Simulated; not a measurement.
# Cu2O3Cr2, PBEsol with spin-orbit coupling: a self-consistent calculation at fixed positions

Program: an electronic-structure code (development build), plane waves with its own PAW datasets. The cell is a crystal's, with a point defect. It was generated, and needn't be a real material.

## Input

Lengths are in Å, energies in eV and positions fractional. Keys for the starting density, mixing and convergence are left out.

```yaml
crystal:
  lattice:
    - [3.067191, 0.006512, 0.062854]
    - [-1.527956, 2.605065, 0.010125]
    - [0.240933, 0.183918, 11.724289]
  atoms:
    - { symbol: Cu, position: [0.336035, 0.668712, 0.248916], spin: 1, spin_axis: [0.99979, 0.00212, 0.02049] }
    - { symbol: Cu, position: [0.674631, 0.337141, 0.745197], spin: 1, spin_axis: [0.99979, 0.00212, 0.02049] }
    - { symbol: O, position: [0.357023, 0.679903, 0.085865] }
    - { symbol: O, position: [0.672862, 0.34478, 0.587334] }
    - { symbol: O, position: [0.340665, 0.667122, 0.410258] }
    - { symbol: Cr, position: [0.989644, 0.972239, 0.989177], spin: 3, spin_axis: [0.99979, 0.00212, 0.02049] }
    - { symbol: Cr, position: [0.971632, 0.958854, 0.4958], spin: 3, spin_axis: [0.99979, 0.00212, 0.02049] }
kpoints:
  mp_grid: { grid: [7, 7, 2], shift: [0.5, 0.5, 0.5] }
magnetization:
  noncollinear: true
  spin_orbit: true
scf:
  occupations: { method: fermi_dirac, width: 0.0173 }
hamiltonian:
  pseudopotentials: { kind: paw_fr }
  xc: pbesol
basis:
  ecutwfc: 420
```

## Result

- Free energy: -21557.4054 eV per cell, -3079.6293 eV per atom (its zero depends on the PAW datasets)
- Energy extrapolated to zero smearing: -21557.4052 eV per cell
- Valence electrons: 84
- k-points at the start of the run: 98
- Spin: spinor wavefunctions
- Total spin moment of the cell: about (6.0, 0.0, 0.1) μB

Electrons near each atom are the smooth valence density's integral over a sphere (radii in Å: Cu 1.40, O 0.95, Cr 1.40). The spheres may overlap, only waves up to 11 Å⁻¹ are summed, and the values aren't ionic charges. The spin moments are the program's own, under a smooth weight round each atom that overlaps its neighbours', so an atom can show some of a neighbour's spin and they needn't add up to the total.

| Atom | Electrons | Spin moment (x, y, z), μB |
|---|---|---|
| Cu 1 | 18.68 | 0.02, 0.00, 0.00 |
| Cu 2 | 18.43 | -0.02, 0.00, 0.00 |
| O 3 | 5.62 | 0.24, 0.00, 0.01 |
| O 4 | 5.70 | 0.29, 0.00, 0.01 |
| O 5 | 5.70 | 0.32, 0.00, 0.01 |
| Cr 6 | 13.12 | 2.72, 0.01, 0.06 |
| Cr 7 | 13.86 | 2.58, 0.01, 0.05 |

Long-wave Fourier components of the smooth valence density, as its integral over the cell times exp(-iG·r), in electrons:

| h k l | d, Å | Re | Im |
|---|---|---|---|
| 0 0 1 | 11.713 | -5.40 | -2.51 |
| 0 0 2 | 5.856 | -3.02 | -3.75 |
| 0 0 3 | 3.904 | 1.61 | -3.60 |
| 0 0 4 | 2.928 | 38.8 | 1.72 |
| 1 0 0 | 2.646 | -2.95 | -0.41 |
| 1 -1 0 | 2.639 | -2.51 | 2.19 |
| 1 0 1 | 2.610 | -27.4 | -1.61 |
| 0 1 0 | 2.607 | -3.18 | 7.59 |
| 1 -1 1 | 2.585 | 30.5 | 4.09 |
| 1 -1 -1 | 2.564 | -26.8 | 2.32 |
| 0 1 1 | 2.562 | 30.8 | 3.29 |
| 1 0 -1 | 2.553 | 30.0 | -6.68 |
| 0 1 -1 | 2.528 | -25.8 | 1.99 |
| 1 0 2 | 2.459 | 29.5 | 4.07 |

This state isn't known to be the ground state.
